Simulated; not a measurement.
# Tb2Ge4Co4, PBE +U: a self-consistent calculation at fixed positions

Program: an electronic-structure code (development build), plane waves with its own PAW datasets. The cell matches entry 1006161 of the Crystallography Open Database, at 1.047 times its volume per atom.

## Input

Lengths are in Å, energies in eV and positions fractional. Keys for the starting density, mixing and convergence are left out.

```yaml
crystal:
  lattice:
    - [0.0, 4.0401707, 0.0]
    - [2.02008535, -2.02008535, 5.12915866]
    - [-4.0401707, 0.0, 10.25831731]
  atoms:
    - { symbol: Tb, position: [0.0, 0.0, 0.0] }
    - { symbol: Tb, position: [0.5, 0.0, 0.5] }
    - { symbol: Ge, position: [0.18625, 0.3725, 0.18625] }
    - { symbol: Ge, position: [0.68625, 0.3725, 0.68625] }
    - { symbol: Ge, position: [0.31375, 0.6275, 0.31375] }
    - { symbol: Ge, position: [0.81375, 0.6275, 0.81375] }
    - { symbol: Co, position: [0.125, 0.25, 0.625] }
    - { symbol: Co, position: [0.625, 0.25, 0.125] }
    - { symbol: Co, position: [0.375, 0.75, 0.875] }
    - { symbol: Co, position: [0.875, 0.75, 0.375] }
kpoints:
  mp_grid: { grid: [5, 5, 3], shift: [0.0, 0.0, 0.0] }
magnetization:
  spin_polarized: true
scf:
  occupations: { method: fermi_dirac }
hamiltonian:
  pseudopotentials: { kind: paw }
  xc: pbe
  hubbard:
    projectors: all-electron-ortho-atomic
    sites: [{ species: Co, l: d, u_eff: 2.81 }]
basis:
  ecutwfc: 420
```

## Result

- Free energy: -57570.1507 eV per cell, -5757.0151 eV per atom (its zero depends on the PAW datasets)
- Energy extrapolated to zero smearing: -57569.9361 eV per cell
- Valence electrons: 162
- k-points at the start of the run: 38 (the crystal's symmetry wasn't imposed)
- Spin: collinear
- Total spin moment of the cell: about 11.7 μB

Electrons near each atom are the smooth valence density's integral over a sphere (radii in Å: Tb 1.40, Ge 1.40, Co 1.39). The spheres may overlap, only waves up to 11 Å⁻¹ are summed, and the values aren't ionic charges. The spin moments are the program's own, from other spheres that don't overlap.

| Atom | Electrons | Spin moment, μB |
|---|---|---|
| Tb 1 | 16.78 | 5.87 |
| Tb 2 | 16.78 | 5.87 |
| Ge 3 | 13.35 | -0.01 |
| Ge 4 | 13.35 | -0.01 |
| Ge 5 | 13.35 | -0.01 |
| Ge 6 | 13.35 | -0.01 |
| Co 7 | 16.76 | -1.51 |
| Co 8 | 16.76 | -1.51 |
| Co 9 | 16.77 | 1.48 |
| Co 10 | 16.77 | 1.48 |

Long-wave Fourier components of the smooth valence density, as its integral over the cell times exp(-iG·r), in electrons:

| h k l | d, Å | Re | Im |
|---|---|---|---|
| 0 1 2 | 5.129 | -31.3 | 0.00 |
| 0 1 0 | 3.759 | -3.37 | 0.02 |
| 1 0 1 | 3.759 | -3.37 | -0.02 |
| 1 -1 -1 | 3.759 | -3.37 | 0.02 |
| 0 0 2 | 3.759 | -3.37 | 0.02 |
| 1 0 -1 | 2.857 | 10.5 | 0.00 |
| 1 -1 1 | 2.857 | 10.5 | 0.00 |
| 0 2 2 | 2.610 | 46.7 | 0.01 |
| 1 1 3 | 2.610 | 46.7 | -0.01 |
| 1 -2 -3 | 2.610 | 46.7 | 0.01 |
| 0 1 4 | 2.610 | 46.7 | 0.01 |
| 0 2 4 | 2.565 | 30.8 | 0.00 |
| 1 1 1 | 2.496 | 63.7 | 0.00 |
| 1 -2 -1 | 2.496 | 63.7 | 0.00 |

This state isn't known to be the ground state. An open f shell has many self-consistent states, and a run often ends in a higher one.
